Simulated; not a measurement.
# Co4Ho12, r2SCAN: a self-consistent calculation at fixed positions

Program: an electronic-structure code (development build), plane waves with its own PAW datasets. The cell is strained, with displaced atoms. It was generated, and needn't be a real material.

## Input

Lengths are in Å, energies in eV and positions fractional. Keys for the starting density, mixing and convergence are left out.

```yaml
crystal:
  lattice:
    - [6.732518, -0.099473, -0.170844]
    - [-0.133584, 9.157928, -0.140042]
    - [-0.15339, -0.093628, 6.01702]
  atoms:
    - { symbol: Co, position: [0.397683, 0.261955, 0.929297], spin: 3.0 }
    - { symbol: Co, position: [0.105148, 0.754002, 0.449926], spin: 3.0 }
    - { symbol: Co, position: [0.900552, 0.246906, 0.57636], spin: 3.0 }
    - { symbol: Co, position: [0.604156, 0.75982, 0.038302], spin: 3.0 }
    - { symbol: Ho, position: [0.175571, 0.057347, 0.695299], spin: -4.0 }
    - { symbol: Ho, position: [0.323063, 0.944819, 0.176701], spin: 4.0 }
    - { symbol: Ho, position: [0.67545, 0.438522, 0.814671], spin: -4.0 }
    - { symbol: Ho, position: [0.824981, 0.582002, 0.309043], spin: 4.0 }
    - { symbol: Ho, position: [0.792465, 0.946626, 0.317826], spin: -4.0 }
    - { symbol: Ho, position: [0.652826, 0.067578, 0.816223], spin: 4.0 }
    - { symbol: Ho, position: [0.305231, 0.563092, 0.17271], spin: -4.0 }
    - { symbol: Ho, position: [0.176226, 0.434582, 0.681947], spin: 4.0 }
    - { symbol: Ho, position: [0.022197, 0.247976, 0.15593], spin: 4.0 }
    - { symbol: Ho, position: [0.475864, 0.753807, 0.646884], spin: -4.0 }
    - { symbol: Ho, position: [0.513124, 0.246753, 0.384586], spin: -4.0 }
    - { symbol: Ho, position: [0.985844, 0.742494, 0.853044], spin: 4.0 }
kpoints:
  mp_grid: { grid: [3, 2, 3], shift: [0.0, 0.0, 0.5] }
magnetization:
  spin_polarized: true
scf:
  occupations: { method: gaussian, width: 0.234 }
hamiltonian:
  pseudopotentials: { kind: paw }
  xc: r2scan
basis:
  ecutwfc: 500
```

## Result

- Free energy: -156509.7837 eV per cell, -9781.8615 eV per atom (its zero depends on the PAW datasets)
- Energy extrapolated to zero smearing: -156509.5258 eV per cell
- Valence electrons: 320
- k-points at the start of the run: 10
- Spin: collinear

Electrons near each atom are the smooth valence density's integral over a sphere (radii in Å: Co 1.39, Ho 1.40). The spheres may overlap, only waves up to 11 Å⁻¹ are summed, and the values aren't ionic charges. The spin moments are the program's own, from other spheres that don't overlap.

| Atom | Electrons | Spin moment, μB |
|---|---|---|
| Co 1 | 16.86 | -0.04 |
| Co 2 | 16.84 | 0.05 |
| Co 3 | 16.83 | 0.04 |
| Co 4 | 16.88 | -0.04 |
| Ho 5 | 18.98 | -3.99 |
| Ho 6 | 18.92 | 3.98 |
| Ho 7 | 18.95 | -3.95 |
| Ho 8 | 18.94 | 3.95 |
| Ho 9 | 18.94 | -3.99 |
| Ho 10 | 18.98 | 3.96 |
| Ho 11 | 18.87 | -3.95 |
| Ho 12 | 19.00 | 3.96 |
| Ho 13 | 18.85 | 3.94 |
| Ho 14 | 18.98 | -3.95 |
| Ho 15 | 18.88 | -3.99 |
| Ho 16 | 18.92 | 3.96 |

Long-wave Fourier components of the smooth valence density, as its integral over the cell times exp(-iG·r), in electrons:

| h k l | d, Å | Re | Im |
|---|---|---|---|
| 0 1 0 | 9.151 | 2.62 | 0.12 |
| 1 0 0 | 6.724 | -3.53 | -3.64 |
| 0 0 1 | 6.009 | 0.41 | 8.46 |
| 1 -1 0 | 5.499 | -5.24 | 0.51 |
| 1 1 0 | 5.341 | -8.35 | 3.97 |
| 0 1 -1 | 5.098 | -19.4 | 5.46 |
| 0 1 1 | 4.951 | 15.4 | 0.91 |
| 1 0 -1 | 4.600 | -27.0 | 2.64 |
| 0 2 0 | 4.576 | -32.7 | -2.53 |
| 1 0 1 | 4.370 | -23.5 | -5.71 |
| 1 1 -1 | 4.116 | -21.2 | -8.63 |
| 1 -1 -1 | 4.104 | 13.0 | 1.35 |
| 1 -1 1 | 4.011 | 23.6 | 0.29 |
| 1 1 1 | 3.879 | -17.4 | 1.98 |

This state isn't known to be the ground state. An open f shell has many self-consistent states, and a run often ends in a higher one.
